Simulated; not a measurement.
# Os4Cd8, r2SCAN with spin-orbit coupling: a self-consistent calculation at fixed positions

Program: an electronic-structure code (development build), plane waves with its own PAW datasets. The cell is a known structure type with other elements put in, at an estimated volume. It was generated, and needn't be a real material.

## Input

Lengths are in Å, energies in eV and positions fractional. Keys for the starting density, mixing and convergence are left out.

```yaml
crystal:
  lattice:
    - [5.92123, 0.0, 0.0]
    - [0.0, 5.92123, 0.0]
    - [0.0, 0.0, 5.92123]
  atoms:
    - { symbol: Os, position: [0.0, 0.0, 0.0] }
    - { symbol: Os, position: [0.5, 0.0, 0.5] }
    - { symbol: Os, position: [0.5, 0.5, 0.0] }
    - { symbol: Os, position: [0.0, 0.5, 0.5] }
    - { symbol: Cd, position: [0.382, 0.382, 0.382] }
    - { symbol: Cd, position: [0.118, 0.618, 0.882] }
    - { symbol: Cd, position: [0.882, 0.118, 0.618] }
    - { symbol: Cd, position: [0.618, 0.882, 0.118] }
    - { symbol: Cd, position: [0.618, 0.618, 0.618] }
    - { symbol: Cd, position: [0.882, 0.382, 0.118] }
    - { symbol: Cd, position: [0.118, 0.882, 0.382] }
    - { symbol: Cd, position: [0.382, 0.118, 0.882] }
kpoints:
  mp_grid: { grid: [3, 3, 3], shift: [0.5, 0.5, 0.5] }
magnetization:
  noncollinear: true
  spin_orbit: true
scf:
  occupations: { method: cold, width: 0.1447 }
hamiltonian:
  pseudopotentials: { kind: paw_fr }
  xc: r2scan
basis:
  ecutwfc: 500
```

## Result

- Free energy: -111549.8029 eV per cell, -9295.8169 eV per atom (its zero depends on the PAW datasets)
- Energy extrapolated to zero smearing: -111549.8093 eV per cell
- Valence electrons: 224
- k-points at the start of the run: 4
- Spin: spinor wavefunctions, with every site's spin moment under 0.01 μB

Electrons near each atom are the smooth valence density's integral over a sphere (radii in Å: Os 1.40, Cd 1.40). The spheres may overlap, only waves up to 11 Å⁻¹ are summed, and the values aren't ionic charges.

| Atom | Electrons |
|---|---|
| Os 1 | 15.28 |
| Os 2 | 15.28 |
| Os 3 | 15.28 |
| Os 4 | 15.28 |
| Cd 5 | 19.32 |
| Cd 6 | 19.32 |
| Cd 7 | 19.32 |
| Cd 8 | 19.32 |
| Cd 9 | 19.32 |
| Cd 10 | 19.32 |
| Cd 11 | 19.32 |
| Cd 12 | 19.32 |

Long-wave Fourier components of the smooth valence density, as its integral over the cell times exp(-iG·r), in electrons:

| h k l | d, Å | Re | Im |
|---|---|---|---|
| 1 1 1 | 3.419 | -5.32 | 0.00 |
| 1 1 -1 | 3.419 | -5.32 | 0.00 |
| 1 -1 1 | 3.419 | -5.32 | 0.00 |
| 1 -1 -1 | 3.419 | -5.32 | 0.00 |
| 0 0 2 | 2.961 | 45.5 | 0.00 |
| 0 2 0 | 2.961 | 45.5 | 0.00 |
| 2 0 0 | 2.961 | 45.5 | 0.00 |
| 0 2 1 | 2.648 | 65.9 | 0.00 |
| 0 2 -1 | 2.648 | -65.9 | 0.00 |
| 1 0 2 | 2.648 | 65.9 | 0.00 |
| 1 0 -2 | 2.648 | -65.9 | 0.00 |
| 2 1 0 | 2.648 | 65.9 | 0.00 |
| 2 -1 0 | 2.648 | -65.9 | 0.00 |
| 1 1 2 | 2.417 | -44.8 | 0.00 |

A later search on this cell and these settings reached a state 5.8 meV per atom lower, so the state above isn't the ground state.
